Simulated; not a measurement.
# Ge2Mn6C2, a composed functional: a self-consistent calculation at fixed positions

Program: an electronic-structure code (development build), plane waves with its own PAW datasets. The cell matches entry 1534293 of the Crystallography Open Database, at 1.032 times its volume per atom.

## Input

Lengths are in Å, energies in eV and positions fractional. Keys for the starting density, mixing and convergence are left out.

```yaml
crystal:
  lattice:
    - [0.0, 5.436004, 0.0]
    - [5.436004, 0.0, 0.0]
    - [2.718002, 2.718002, -4.075993]
  atoms:
    - { symbol: Ge, position: [0.75, 0.25, 0.5] }
    - { symbol: Ge, position: [0.25, 0.75, 0.5] }
    - { symbol: Mn, position: [0.7, 0.2, 0.0] }
    - { symbol: Mn, position: [0.2, 0.3, 0.0] }
    - { symbol: Mn, position: [0.3, 0.8, 0.0] }
    - { symbol: Mn, position: [0.8, 0.7, 0.0] }
    - { symbol: C, position: [0.0, 0.0, 0.0] }
    - { symbol: C, position: [0.5, 0.5, 0.0] }
    - { symbol: Mn, position: [0.25, 0.25, 0.5] }
    - { symbol: Mn, position: [0.75, 0.75, 0.5] }
kpoints:
  mp_grid: { grid: [4, 4, 5], shift: [0.5, 0.5, 0.0] }
magnetization:
  spin_polarized: false
scf:
  occupations: { method: fermi_dirac }
  lower_state_search: "off"
hamiltonian:
  pseudopotentials: { kind: paw }
  xc: { exchange: { slater: 0.62, pbe: 0.38 }, correlation: pbe }
basis:
  ecutwfc: 420
```

## Result

- Free energy: -32013.8742 eV per cell, -3201.3874 eV per atom (its zero depends on the PAW datasets)
- Energy extrapolated to zero smearing: -32013.5790 eV per cell
- Valence electrons: 126
- k-points at the start of the run: 26
- Spin: not polarised

Electrons near each atom are the smooth valence density's integral over a sphere (radii in Å: Ge 1.40, Mn 1.40, C 1.06). The spheres may overlap, only waves up to 11 Å⁻¹ are summed, and the values aren't ionic charges.

| Atom | Electrons |
|---|---|
| Ge 1 | 13.07 |
| Ge 2 | 13.07 |
| Mn 3 | 15.03 |
| Mn 4 | 15.03 |
| Mn 5 | 15.03 |
| Mn 6 | 15.03 |
| C 7 | 4.11 |
| C 8 | 4.11 |
| Mn 9 | 14.78 |
| Mn 10 | 14.78 |

Long-wave Fourier components of the smooth valence density, as its integral over the cell times exp(-iG·r), in electrons:

| h k l | d, Å | Re | Im |
|---|---|---|---|
| 0 0 1 | 4.076 | 7.82 | 0.00 |
| 1 1 1 | 3.844 | 3.01 | 0.00 |
| 1 -1 0 | 3.844 | 3.01 | 0.00 |
| 1 1 0 | 2.796 | -0.89 | 0.00 |
| 1 1 2 | 2.796 | -0.89 | 0.00 |
| 1 -1 1 | 2.796 | -0.89 | 0.00 |
| 1 -1 -1 | 2.796 | -0.89 | 0.00 |
| 0 2 1 | 2.718 | 10.2 | 0.00 |
| 2 0 1 | 2.718 | 10.2 | 0.00 |
| 1 2 1 | 2.330 | 19.2 | 0.00 |
| 1 2 2 | 2.330 | 19.2 | 0.00 |
| 1 -2 0 | 2.330 | -19.2 | 0.00 |
| 1 -2 -1 | 2.330 | -19.2 | 0.00 |
| 2 1 1 | 2.330 | -19.2 | 0.00 |

This state isn't known to be the ground state.
